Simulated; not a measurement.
# CrK2F6, a composed functional: a self-consistent calculation at fixed positions

Program: an electronic-structure code (development build), plane waves with its own PAW datasets. The cell is a known structure type with other elements put in, then strained and with its atoms displaced. It was generated, and needn't be a real material.

## Input

Lengths are in Å, energies in eV and positions fractional. Keys for the starting density, mixing and convergence are left out.

```yaml
crystal:
  lattice:
    - [-0.042589, 4.192107, 4.193705]
    - [4.008282, 0.11848, 4.032635]
    - [4.20371, 4.226467, -0.076949]
  atoms:
    - { symbol: Cr, position: [0.001808, 0.007486, 0.001152] }
    - { symbol: K, position: [0.254101, 0.233622, 0.261823] }
    - { symbol: K, position: [0.733553, 0.777028, 0.756508] }
    - { symbol: F, position: [0.79759, 0.195292, 0.21734] }
    - { symbol: F, position: [0.223776, 0.775446, 0.197506] }
    - { symbol: F, position: [0.190028, 0.792033, 0.814794] }
    - { symbol: F, position: [0.779233, 0.222043, 0.825667] }
    - { symbol: F, position: [0.175271, 0.211968, 0.801737] }
    - { symbol: F, position: [0.840622, 0.769092, 0.210365] }
kpoints:
  mp_grid: { grid: [4, 4, 4], shift: [0.5, 0.0, 0.0] }
magnetization:
  spin_polarized: false
scf:
  occupations: { method: fermi_dirac }
  lower_state_search: "off"
hamiltonian:
  pseudopotentials: { kind: paw }
  xc: { exchange: { b88: 0.15, rpw86: 0.85 }, correlation: pbe }
basis:
  ecutwfc: 420
```

## Result

- Free energy: -11395.8107 eV per cell, -1266.2012 eV per atom (its zero depends on the PAW datasets)
- Energy extrapolated to zero smearing: -11395.6294 eV per cell
- Valence electrons: 74
- k-points at the start of the run: 32
- Spin: not polarised

Electrons near each atom are the smooth valence density's integral over a sphere (radii in Å: Cr 1.40, K 1.40, F 0.96). The spheres may overlap, only waves up to 11 Å⁻¹ are summed, and the values aren't ionic charges.

| Atom | Electrons |
|---|---|
| Cr 1 | 19.08 |
| K 2 | 7.80 |
| K 3 | 7.80 |
| F 4 | 6.82 |
| F 5 | 6.79 |
| F 6 | 6.84 |
| F 7 | 6.84 |
| F 8 | 6.92 |
| F 9 | 6.84 |

Long-wave Fourier components of the smooth valence density, as its integral over the cell times exp(-iG·r), in electrons:

| h k l | d, Å | Re | Im |
|---|---|---|---|
| 0 0 1 | 4.901 | 23.8 | -1.06 |
| 1 0 0 | 4.846 | 23.4 | -0.33 |
| 1 1 1 | 4.780 | 24.3 | -1.30 |
| 0 1 0 | 4.600 | 21.2 | -0.20 |
| 1 0 1 | 4.147 | 12.2 | -0.96 |
| 1 1 0 | 4.146 | 13.6 | 0.19 |
| 0 1 1 | 4.120 | 12.6 | 0.67 |
| 1 0 -1 | 3.011 | 13.6 | 0.48 |
| 1 1 2 | 2.980 | 13.3 | -0.25 |
| 2 1 1 | 2.965 | 14.4 | 0.64 |
| 0 1 -1 | 2.901 | 10.7 | -0.28 |
| 1 -1 0 | 2.869 | 9.73 | 0.08 |
| 1 2 1 | 2.841 | 10.8 | -2.93 |
| 0 1 2 | 2.549 | 9.22 | 0.02 |

This state isn't known to be the ground state.
